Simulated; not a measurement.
# Zr2Lu2Cu2Te6, PBEsol: a self-consistent calculation at fixed positions

Program: an electronic-structure code (development build), plane waves with its own PAW datasets. The cell is a slab in vacuum. It was generated, and needn't be a real material.

## Input

Lengths are in Å, energies in eV and positions fractional. Keys for the starting density, mixing and convergence are left out.

```yaml
crystal:
  lattice:
    - [10.724619, 0.0, 0.0]
    - [-0.167377, 4.155612, 0.0]
    - [0.0, 0.0, 21.26020848]
  atoms:
    - { symbol: Zr, position: [0.254721, 0.142609, 0.62010862] }
    - { symbol: Zr, position: [0.776704, 0.571399, 0.64515196] }
    - { symbol: Lu, position: [0.503145, 0.152273, 0.44995338] }
    - { symbol: Lu, position: [0.015619, 0.148362, 0.44411999] }
    - { symbol: Cu, position: [0.25649, 0.625585, 0.48326846] }
    - { symbol: Cu, position: [0.736194, 0.691653, 0.40497643] }
    - { symbol: Te, position: [0.453833, 0.639183, 0.52945477] }
    - { symbol: Te, position: [0.985136, 0.698584, 0.35484804] }
    - { symbol: Te, position: [0.557102, 0.626217, 0.37033915] }
    - { symbol: Te, position: [0.018424, 0.629482, 0.51894584] }
    - { symbol: Te, position: [0.256953, 0.080625, 0.39402922] }
    - { symbol: Te, position: [0.751272, 0.146244, 0.49366128] }
kpoints:
  mp_grid: { grid: [2, 4, 1], shift: [0.0, 0.5, 0.0] }
magnetization:
  spin_polarized: false
scf:
  occupations: { method: fermi_dirac }
hamiltonian:
  pseudopotentials: { kind: paw }
  xc: pbesol
basis:
  ecutwfc: 420
```

## Result

- Free energy: -92059.6214 eV per cell, -7671.6351 eV per atom (its zero depends on the PAW datasets)
- Energy extrapolated to zero smearing: -92059.3125 eV per cell
- Valence electrons: 208
- k-points at the start of the run: 4
- Spin: not polarised

Electrons near each atom are the smooth valence density's integral over a sphere (radii in Å: Zr 1.40, Lu 1.40, Cu 1.40, Te 1.40). The spheres may overlap, only waves up to 11 Å⁻¹ are summed, and the values aren't ionic charges.

| Atom | Electrons |
|---|---|
| Zr 1 | 9.62 |
| Zr 2 | 9.62 |
| Lu 3 | 23.22 |
| Lu 4 | 23.27 |
| Cu 5 | 18.60 |
| Cu 6 | 18.89 |
| Te 7 | 14.32 |
| Te 8 | 14.17 |
| Te 9 | 14.61 |
| Te 10 | 14.32 |
| Te 11 | 14.16 |
| Te 12 | 14.15 |

Long-wave Fourier components of the smooth valence density, as its integral over the cell times exp(-iG·r), in electrons:

| h k l | d, Å | Re | Im |
|---|---|---|---|
| 0 0 1 | 21.260 | -177 | -41.1 |
| 1 0 0 | 10.716 | -0.02 | -1.41 |
| 0 0 2 | 10.630 | 104 | 65.7 |
| 1 0 1 | 9.569 | 5.78 | 3.82 |
| 1 0 -1 | 9.569 | -2.20 | 5.14 |
| 1 0 2 | 7.547 | -12.3 | -11.0 |
| 1 0 -2 | 7.547 | 2.87 | -10.4 |
| 0 0 3 | 7.087 | -31.9 | -66.7 |
| 1 0 3 | 5.911 | 13.6 | 16.5 |
| 1 0 -3 | 5.911 | -4.55 | 12.2 |
| 2 0 0 | 5.358 | 11.7 | -3.79 |
| 0 0 4 | 5.315 | -5.49 | 49.2 |
| 2 0 1 | 5.196 | -22.8 | -17.8 |
| 2 0 -1 | 5.196 | -1.75 | 23.5 |

This state isn't known to be the ground state.
